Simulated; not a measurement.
# Mo12Si4, PBE: a self-consistent calculation at fixed positions

Program: an electronic-structure code (development build), plane waves with its own PAW datasets. The cell matches entry 1539541 of the Crystallography Open Database, at 0.997 times its volume per atom.

## Input

Lengths are in Å, energies in eV and positions fractional. Keys for the starting density, mixing and convergence are left out.

```yaml
crystal:
  lattice:
    - [4.88343223, 0.0, 4.88343223]
    - [0.0, 4.88343223, 0.0]
    - [4.88343223, 0.0, -4.88343223]
  atoms:
    - { symbol: Mo, position: [0.375, 0.0, 0.875] }
    - { symbol: Mo, position: [0.875, 0.0, 0.375] }
    - { symbol: Mo, position: [0.25, 0.75, 0.25] }
    - { symbol: Mo, position: [0.75, 0.75, 0.75] }
    - { symbol: Mo, position: [0.125, 0.0, 0.625] }
    - { symbol: Mo, position: [0.625, 0.0, 0.125] }
    - { symbol: Mo, position: [0.25, 0.25, 0.25] }
    - { symbol: Mo, position: [0.75, 0.25, 0.75] }
    - { symbol: Mo, position: [0.375, 0.5, 0.625] }
    - { symbol: Mo, position: [0.875, 0.5, 0.125] }
    - { symbol: Mo, position: [0.125, 0.5, 0.875] }
    - { symbol: Mo, position: [0.625, 0.5, 0.375] }
    - { symbol: Si, position: [0.0, 0.0, 0.0] }
    - { symbol: Si, position: [0.5, 0.0, 0.5] }
    - { symbol: Si, position: [0.0, 0.5, 0.5] }
    - { symbol: Si, position: [0.5, 0.5, 0.0] }
kpoints:
  mp_grid: { grid: [3, 4, 3], shift: [0.0, 0.5, 0.0] }
magnetization:
  spin_polarized: false
scf:
  occupations: { method: fermi_dirac, width: 0.0399 }
hamiltonian:
  pseudopotentials: { kind: paw }
  xc: pbe
basis:
  ecutwfc: 420
```

## Result

- Free energy: -62020.5057 eV per cell, -3876.2816 eV per atom (its zero depends on the PAW datasets)
- Energy extrapolated to zero smearing: -62020.4781 eV per cell
- Valence electrons: 184
- k-points at the start of the run: 6
- Spin: not polarised

Electrons near each atom are the smooth valence density's integral over a sphere (radii in Å: Mo 1.40, Si 1.40). The spheres may overlap, only waves up to 11 Å⁻¹ are summed, and the values aren't ionic charges.

| Atom | Electrons |
|---|---|
| Mo 1 | 13.02 |
| Mo 2 | 13.02 |
| Mo 3 | 13.02 |
| Mo 4 | 13.02 |
| Mo 5 | 13.02 |
| Mo 6 | 13.02 |
| Mo 7 | 13.02 |
| Mo 8 | 13.02 |
| Mo 9 | 13.02 |
| Mo 10 | 13.02 |
| Mo 11 | 13.02 |
| Mo 12 | 13.02 |
| Si 13 | 3.77 |
| Si 14 | 3.77 |
| Si 15 | 3.77 |
| Si 16 | 3.77 |

Long-wave Fourier components of the smooth valence density, as its integral over the cell times exp(-iG·r), in electrons:

| h k l | d, Å | Re | Im |
|---|---|---|---|
| 0 0 2 | 3.453 | -29.3 | 0.00 |
| 1 1 -1 | 3.453 | -29.3 | 0.00 |
| 1 -1 -1 | 3.453 | -29.3 | 0.00 |
| 2 0 0 | 3.453 | -29.3 | 0.00 |
| 1 1 1 | 3.453 | -29.3 | 0.00 |
| 1 -1 1 | 3.453 | -29.3 | 0.00 |
| 2 0 -2 | 2.442 | 26.1 | 0.00 |
| 0 2 0 | 2.442 | 26.1 | 0.00 |
| 2 0 2 | 2.442 | 26.1 | 0.00 |
| 2 1 -2 | 2.184 | 40.3 | 0.00 |
| 2 -1 -2 | 2.184 | 40.3 | 0.00 |
| 1 0 3 | 2.184 | 40.3 | 0.00 |
| 1 0 -3 | 2.184 | -40.3 | 0.00 |
| 1 2 1 | 2.184 | 40.3 | 0.00 |

This state isn't known to be the ground state.
